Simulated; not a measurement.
# Au6CaPb, PBE: a self-consistent calculation at fixed positions

Program: an electronic-structure code (development build), plane waves with its own PAW datasets. The cell is a known structure type with other elements put in, at an estimated volume. It was generated, and needn't be a real material.

## Input

Lengths are in Å, energies in eV and positions fractional. Keys for the starting density, mixing and convergence are left out.

```yaml
crystal:
  lattice:
    - [0.0, 4.746552, 4.746552]
    - [4.746552, 0.0, 4.746552]
    - [4.746552, 4.746552, 0.0]
  atoms:
    - { symbol: Au, position: [0.75, 0.25, 0.25] }
    - { symbol: Au, position: [0.25, 0.75, 0.25] }
    - { symbol: Au, position: [0.25, 0.75, 0.75] }
    - { symbol: Au, position: [0.75, 0.25, 0.75] }
    - { symbol: Au, position: [0.25, 0.25, 0.75] }
    - { symbol: Au, position: [0.75, 0.75, 0.25] }
    - { symbol: Ca, position: [0.5, 0.5, 0.5] }
    - { symbol: Pb, position: [0.0, 0.0, 0.0] }
kpoints:
  mp_grid: { grid: [4, 4, 4], shift: [0.0, 0.0, 0.0] }
magnetization:
  spin_polarized: false
scf:
  occupations: { method: fermi_dirac, width: 0.1273 }
  lower_state_search: "off"
hamiltonian:
  pseudopotentials: { kind: paw }
  xc: pbe
basis:
  ecutwfc: 420
```

## Result

- Free energy: -92605.3241 eV per cell, -11575.6655 eV per atom (its zero depends on the PAW datasets)
- Energy extrapolated to zero smearing: -92605.2035 eV per cell
- Valence electrons: 138
- k-points at the start of the run: 8
- Spin: not polarised

Electrons near each atom are the smooth valence density's integral over a sphere (radii in Å: Au 1.40, Ca 1.40, Pb 1.40). The spheres may overlap, only waves up to 11 Å⁻¹ are summed, and the values aren't ionic charges.

| Atom | Electrons |
|---|---|
| Au 1 | 18.00 |
| Au 2 | 18.00 |
| Au 3 | 18.00 |
| Au 4 | 18.00 |
| Au 5 | 18.00 |
| Au 6 | 18.00 |
| Ca 7 | 9.87 |
| Pb 8 | 13.21 |

Long-wave Fourier components of the smooth valence density, as its integral over the cell times exp(-iG·r), in electrons:

| h k l | d, Å | Re | Im |
|---|---|---|---|
| 0 0 1 | 5.481 | 3.12 | 0.00 |
| 0 1 0 | 5.481 | 3.12 | 0.00 |
| 1 0 0 | 5.481 | 3.12 | 0.00 |
| 1 1 1 | 5.481 | 3.12 | 0.00 |
| 0 1 1 | 4.747 | 48.9 | 0.00 |
| 1 0 1 | 4.747 | 48.9 | 0.00 |
| 1 1 0 | 4.747 | 48.9 | 0.00 |
| 0 1 -1 | 3.356 | -11.2 | 0.00 |
| 1 0 -1 | 3.356 | -11.2 | 0.00 |
| 1 1 2 | 3.356 | -11.2 | 0.00 |
| 1 -1 0 | 3.356 | -11.2 | 0.00 |
| 1 2 1 | 3.356 | -11.2 | 0.00 |
| 2 1 1 | 3.356 | -11.2 | 0.00 |
| 0 1 2 | 2.862 | 1.65 | 0.00 |

This state isn't known to be the ground state.
